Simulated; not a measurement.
# Hf6Si6Ni4, PBE: a self-consistent calculation at fixed positions

Program: an electronic-structure code (development build), plane waves with its own PAW datasets. The cell matches entry 1531009 of the Crystallography Open Database, at 1.036 times its volume per atom.

## Input

Lengths are in Å, energies in eV and positions fractional. Keys for the starting density, mixing and convergence are left out.

```yaml
crystal:
  lattice:
    - [3.87647, 0.0, 0.0]
    - [1.938235, -4.989525, 0.0]
    - [0.0, 0.0, -13.15733]
  atoms:
    - { symbol: Hf, position: [0.1337, 0.7326, 0.75] }
    - { symbol: Hf, position: [0.8663, 0.2674, 0.25] }
    - { symbol: Si, position: [0.8342, 0.3316, 0.75] }
    - { symbol: Si, position: [0.1658, 0.6684, 0.25] }
    - { symbol: Si, position: [0.109, 0.782, 0.9612] }
    - { symbol: Si, position: [0.891, 0.218, 0.4612] }
    - { symbol: Si, position: [0.891, 0.218, 0.0388] }
    - { symbol: Si, position: [0.109, 0.782, 0.5388] }
    - { symbol: Ni, position: [0.7166, 0.5668, 0.9156] }
    - { symbol: Ni, position: [0.2834, 0.4332, 0.4156] }
    - { symbol: Ni, position: [0.2834, 0.4332, 0.0844] }
    - { symbol: Ni, position: [0.7166, 0.5668, 0.5844] }
    - { symbol: Hf, position: [0.4268, 0.1464, 0.8823] }
    - { symbol: Hf, position: [0.5732, 0.8536, 0.3823] }
    - { symbol: Hf, position: [0.5732, 0.8536, 0.1177] }
    - { symbol: Hf, position: [0.4268, 0.1464, 0.6177] }
kpoints:
  mp_grid: { grid: [5, 4, 2], shift: [0.0, 0.0, 0.0] }
magnetization:
  spin_polarized: false
scf:
  occupations: { method: fermi_dirac }
  lower_state_search: "off"
hamiltonian:
  pseudopotentials: { kind: paw }
  xc: pbe
basis:
  ecutwfc: 420
```

## Result

- Free energy: -121515.7376 eV per cell, -7594.7336 eV per atom (its zero depends on the PAW datasets)
- Energy extrapolated to zero smearing: -121515.6076 eV per cell
- Valence electrons: 252
- k-points at the start of the run: 22
- Spin: not polarised

Electrons near each atom are the smooth valence density's integral over a sphere (radii in Å: Hf 1.40, Si 1.40, Ni 1.38). The spheres may overlap, only waves up to 11 Å⁻¹ are summed, and the values aren't ionic charges.

| Atom | Electrons |
|---|---|
| Hf 1 | 23.92 |
| Hf 2 | 23.92 |
| Si 3 | 3.64 |
| Si 4 | 3.64 |
| Si 5 | 3.82 |
| Si 6 | 3.82 |
| Si 7 | 3.82 |
| Si 8 | 3.82 |
| Ni 9 | 18.03 |
| Ni 10 | 18.03 |
| Ni 11 | 18.03 |
| Ni 12 | 18.03 |
| Hf 13 | 23.97 |
| Hf 14 | 23.97 |
| Hf 15 | 23.97 |
| Hf 16 | 23.97 |

Long-wave Fourier components of the smooth valence density, as its integral over the cell times exp(-iG·r), in electrons:

| h k l | d, Å | Re | Im |
|---|---|---|---|
| 0 0 2 | 6.579 | -0.87 | 0.00 |
| 0 1 0 | 4.989 | -10.7 | 0.00 |
| 0 1 1 | 4.665 | -7.84 | 0.00 |
| 0 1 -1 | 4.665 | 7.84 | 0.00 |
| 0 1 2 | 3.975 | -14.9 | 0.00 |
| 0 1 -2 | 3.975 | -14.9 | 0.00 |
| 1 0 0 | 3.613 | -48.9 | 0.00 |
| 1 1 0 | 3.613 | -48.9 | 0.00 |
| 1 0 1 | 3.484 | 20.5 | 0.00 |
| 1 0 -1 | 3.484 | -20.5 | 0.00 |
| 1 1 1 | 3.484 | -20.5 | 0.00 |
| 1 1 -1 | 3.484 | 20.5 | 0.00 |
| 0 1 3 | 3.294 | 53.9 | 0.00 |
| 0 1 -3 | 3.294 | -53.9 | 0.00 |

This state isn't known to be the ground state.
